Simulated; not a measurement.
# O2C2H6, a composed functional: a self-consistent calculation at fixed positions

Program: an electronic-structure code (development build), plane waves with its own PAW datasets. The system is an isolated atom, molecule or cluster in a periodic box.

## Input

Lengths are in Å, energies in eV and positions fractional. Keys for the starting density, mixing and convergence are left out.

```yaml
crystal:
  lattice:
    - [10.862201, 0.0, 0.0]
    - [0.0, 12.282869, 0.0]
    - [0.0, 0.0, 12.090634]
  atoms:
    - { symbol: O, position: [0.484137726, 0.648889688, 0.40240097] }
    - { symbol: C, position: [0.489672517, 0.586283902, 0.502945024] }
    - { symbol: O, position: [0.555212014, 0.487466411, 0.479877263] }
    - { symbol: C, position: [0.556380947, 0.426902583, 0.583533351] }
    - { symbol: H, position: [0.42107276, 0.613284083, 0.356692807] }
    - { symbol: H, position: [0.39703207, 0.566557564, 0.527608474] }
    - { symbol: H, position: [0.538210318, 0.633422969, 0.565420154] }
    - { symbol: H, position: [0.60177303, 0.474610396, 0.643307193] }
    - { symbol: H, position: [0.60296793, 0.351110312, 0.570707699] }
    - { symbol: H, position: [0.463183757, 0.409434186, 0.607629022] }
kpoints:
  mp_grid: { grid: [1, 1, 1], shift: [0.0, 0.0, 0.0] }
magnetization:
  spin_polarized: true
scf:
  occupations: { method: gaussian, width: 0.0169 }
hamiltonian:
  pseudopotentials: { kind: paw }
  xc:
    exchange: { pbe: { weight: 1.0, kappa: 0.677, mu: 0.2302 } }
    correlation: pbe
total_charge: 1
basis:
  ecutwfc: 420
```

## Result

- Free energy: -1723.5761 eV per cell, -172.3576 eV per atom (its zero depends on the PAW datasets)
- Energy extrapolated to zero smearing: -1723.5761 eV per cell
- Valence electrons: 25
- k-points at the start of the run: 1
- Spin: collinear
- Total spin moment of the cell: about 1.0 μB

Electrons near each atom are the smooth valence density's integral over a sphere (radii in Å: O 0.95, C 1.06, H 0.66). The spheres may overlap, only waves up to 11 Å⁻¹ are summed, and the values aren't ionic charges. The spin moments are the program's own, from other spheres that don't overlap.

| Atom | Electrons | Spin moment, μB |
|---|---|---|
| O 1 | 5.84 | 0.07 |
| C 2 | 4.84 | 0.00 |
| O 3 | 5.74 | 0.37 |
| C 4 | 4.75 | 0.00 |
| H 5 | 1.00 | 0.00 |
| H 6 | 0.86 | 0.05 |
| H 7 | 0.86 | 0.02 |
| H 8 | 0.90 | 0.02 |
| H 9 | 0.89 | 0.00 |
| H 10 | 0.87 | 0.02 |

Long-wave Fourier components of the smooth valence density, as its integral over the cell times exp(-iG·r), in electrons:

| h k l | d, Å | Re | Im |
|---|---|---|---|
| 0 1 0 | 12.283 | -20.0 | 4.74 |
| 0 0 1 | 12.091 | -21.8 | -0.72 |
| 1 0 0 | 10.862 | -23.0 | 2.68 |
| 0 1 1 | 8.617 | 21.7 | -4.25 |
| 0 1 -1 | 8.617 | 13.4 | -3.74 |
| 1 1 0 | 8.137 | 20.2 | -7.39 |
| 1 -1 0 | 8.137 | 16.3 | 2.11 |
| 1 0 1 | 8.080 | 18.6 | -1.47 |
| 1 0 -1 | 8.080 | 21.4 | -3.39 |
| 1 1 1 | 6.750 | -20.6 | 6.39 |
| 1 1 -1 | 6.750 | -14.9 | 6.34 |
| 1 -1 1 | 6.750 | -9.51 | -1.62 |
| 1 -1 -1 | 6.750 | -19.4 | -1.65 |
| 0 2 0 | 6.141 | 8.83 | -4.95 |

This state isn't known to be the ground state.
